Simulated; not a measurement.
# Ca4C6Li2H2, PBE: a self-consistent calculation at fixed positions

Program: an electronic-structure code (development build), plane waves with its own PAW datasets. The cell is a slab in vacuum. It was generated, and needn't be a real material.

## Input

Lengths are in Å, energies in eV and positions fractional. Keys for the starting density, mixing and convergence are left out.

```yaml
crystal:
  lattice:
    - [6.787995, 0.0, 0.0]
    - [0.00296, -6.772827, 0.0]
    - [0.0, 0.0, 19.07481475]
  atoms:
    - { symbol: Ca, position: [0.67013, 0.173939, 0.55341886] }
    - { symbol: Ca, position: [0.191617, 0.319793, 0.55386016] }
    - { symbol: Ca, position: [0.317473, 0.821324, 0.55379087] }
    - { symbol: Ca, position: [0.811652, 0.685216, 0.55234317] }
    - { symbol: C, position: [0.134353, 0.634746, 0.45333397] }
    - { symbol: C, position: [0.644364, 0.868982, 0.45188425] }
    - { symbol: C, position: [0.853378, 0.362215, 0.44951491] }
    - { symbol: C, position: [0.366687, 0.156274, 0.45562326] }
    - { symbol: C, position: [0.494025, 0.999898, 0.45311736] }
    - { symbol: C, position: [0.983973, 0.488989, 0.45805046] }
    - { symbol: Li, position: [0.009003, 0.994961, 0.45451259] }
    - { symbol: Li, position: [0.491117, 0.500814, 0.44561376] }
    - { symbol: H, position: [0.990688, 0.008492, 0.55438624] }
    - { symbol: H, position: [0.508659, 0.491427, 0.54824828] }
kpoints:
  mp_grid: { grid: [3, 3, 1], shift: [0.5, 0.5, 0.0] }
magnetization:
  spin_polarized: false
scf:
  occupations: { method: fermi_dirac, width: 0.0667 }
  lower_state_search: "off"
hamiltonian:
  pseudopotentials: { kind: paw }
  xc: pbe
efield:
  axis: 3
  dipole_correction: true
basis:
  ecutwfc: 420
```

## Result

- Free energy: -9208.1509 eV per cell, -657.7251 eV per atom (its zero depends on the PAW datasets)
- Energy extrapolated to zero smearing: -9208.0955 eV per cell
- Valence electrons: 72
- k-points at the start of the run: 5
- Spin: not polarised

Electrons near each atom are the smooth valence density's integral over a sphere (radii in Å: Ca 1.40, C 1.06, Li 1.40, H 0.66). The spheres may overlap, only waves up to 11 Å⁻¹ are summed, and the values aren't ionic charges.

| Atom | Electrons |
|---|---|
| Ca 1 | 8.49 |
| Ca 2 | 8.51 |
| Ca 3 | 8.48 |
| Ca 4 | 8.49 |
| C 5 | 3.77 |
| C 6 | 3.93 |
| C 7 | 4.15 |
| C 8 | 3.92 |
| C 9 | 4.50 |
| C 10 | 4.66 |
| Li 11 | 2.54 |
| Li 12 | 2.52 |
| H 13 | 0.64 |
| H 14 | 0.64 |

Long-wave Fourier components of the smooth valence density, as its integral over the cell times exp(-iG·r), in electrons:

| h k l | d, Å | Re | Im |
|---|---|---|---|
| 0 0 1 | 19.075 | -67.2 | 4.71 |
| 0 0 2 | 9.537 | 54.1 | -7.94 |
| 1 0 0 | 6.788 | -1.46 | 0.03 |
| 0 1 0 | 6.773 | 0.41 | -0.43 |
| 1 0 1 | 6.395 | 1.68 | -0.28 |
| 1 0 -1 | 6.395 | 0.92 | 0.24 |
| 0 1 1 | 6.382 | -0.52 | 0.84 |
| 0 1 -1 | 6.382 | -0.22 | -0.05 |
| 0 0 3 | 6.358 | -36.2 | 9.21 |
| 1 0 2 | 5.530 | -1.54 | 0.47 |
| 1 0 -2 | 5.530 | -0.22 | -0.47 |
| 0 1 2 | 5.522 | 0.56 | -1.07 |
| 0 1 -2 | 5.522 | -0.01 | 0.47 |
| 1 1 0 | 4.795 | -11.5 | 1.17 |

This state isn't known to be the ground state.
